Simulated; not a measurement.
# F6Na2Ni2, r2SCAN: a self-consistent calculation at fixed positions

Program: an electronic-structure code (development build), plane waves with its own PAW datasets. The cell is a slab in vacuum. It was generated, and needn't be a real material.

## Input

Lengths are in Å, energies in eV and positions fractional. Keys for the starting density, mixing and convergence are left out.

```yaml
crystal:
  lattice:
    - [8.183726, 0.0, 0.0]
    - [0.642205, 5.255609, 0.0]
    - [0.0, 0.0, 11.032619]
  atoms:
    - { symbol: F, position: [0.703754, 0.092752, 0.066773], spin: 0.0 }
    - { symbol: F, position: [0.191377, 0.747185, 0.132597], spin: 0.0 }
    - { symbol: F, position: [0.852835, 0.626602, 0.157862], spin: 0.0 }
    - { symbol: F, position: [0.398097, 0.180705, 0.123829], spin: 0.0 }
    - { symbol: F, position: [0.016551, 0.258062, 0.023198], spin: 0.0 }
    - { symbol: F, position: [0.511083, 0.678568, 0.065447], spin: 0.0 }
    - { symbol: Na, position: [0.63737, 0.385529, 0.190704], spin: 0.0 }
    - { symbol: Na, position: [0.116612, 0.388715, 0.201935], spin: 0.0 }
    - { symbol: Ni, position: [0.964584, 0.969684, 0.109052], spin: 2.0 }
    - { symbol: Ni, position: [0.383978, 0.890578, 0.234103], spin: 2.0 }
kpoints:
  mp_grid: { grid: [3, 4, 1], shift: [0.5, 0.0, 0.0] }
magnetization:
  spin_polarized: true
scf:
  occupations: { method: fermi_dirac }
hamiltonian:
  pseudopotentials: { kind: paw }
  xc: r2scan
basis:
  ecutwfc: 500
```

## Result

- Free energy: -19522.8818 eV per cell, -1952.2882 eV per atom (its zero depends on the PAW datasets)
- Energy extrapolated to zero smearing: -19522.8509 eV per cell
- Valence electrons: 96
- k-points at the start of the run: 7
- Spin: collinear
- Total spin moment of the cell: about 4.0 μB

Electrons near each atom are the smooth valence density's integral over a sphere (radii in Å: F 0.96, Na 1.40, Ni 1.38). The spheres may overlap, only waves up to 11 Å⁻¹ are summed, and the values aren't ionic charges. The spin moments are the program's own, from other spheres that don't overlap.

| Atom | Electrons | Spin moment, μB |
|---|---|---|
| F 1 | 6.63 | 0.15 |
| F 2 | 6.67 | 0.08 |
| F 3 | 6.66 | 0.05 |
| F 4 | 6.62 | 0.09 |
| F 5 | 6.67 | 0.13 |
| F 6 | 6.54 | 0.31 |
| Na 7 | 8.40 | 0.00 |
| Na 8 | 8.30 | 0.00 |
| Ni 9 | 17.04 | 1.63 |
| Ni 10 | 16.87 | 1.40 |

Long-wave Fourier components of the smooth valence density, as the integral over the cell of the density times exp(-iG·r), in electrons:

| h k l | d, Å | Re | Im |
|---|---|---|---|
| 0 0 1 | 11.033 | 54.6 | -66.7 |
| 1 0 0 | 8.123 | 3.73 | -5.24 |
| 1 0 1 | 6.541 | 1.43 | 6.15 |
| 1 0 -1 | 6.541 | 17.8 | 1.63 |
| 0 0 2 | 5.516 | -12.6 | -60.3 |
| 0 1 0 | 5.256 | 16.4 | 3.98 |
| 0 1 1 | 4.745 | 17.4 | -11.5 |
| 0 1 -1 | 4.745 | 3.67 | 7.98 |
| 1 1 0 | 4.679 | 8.70 | -11.5 |
| 1 0 2 | 4.564 | 13.8 | 4.22 |
| 1 0 -2 | 4.564 | 9.85 | 21.6 |
| 1 1 1 | 4.308 | 0.91 | -2.76 |
| 1 1 -1 | 4.308 | 19.8 | 2.89 |
| 1 -1 0 | 4.187 | -6.25 | 0.96 |

This state isn't known to be the ground state.
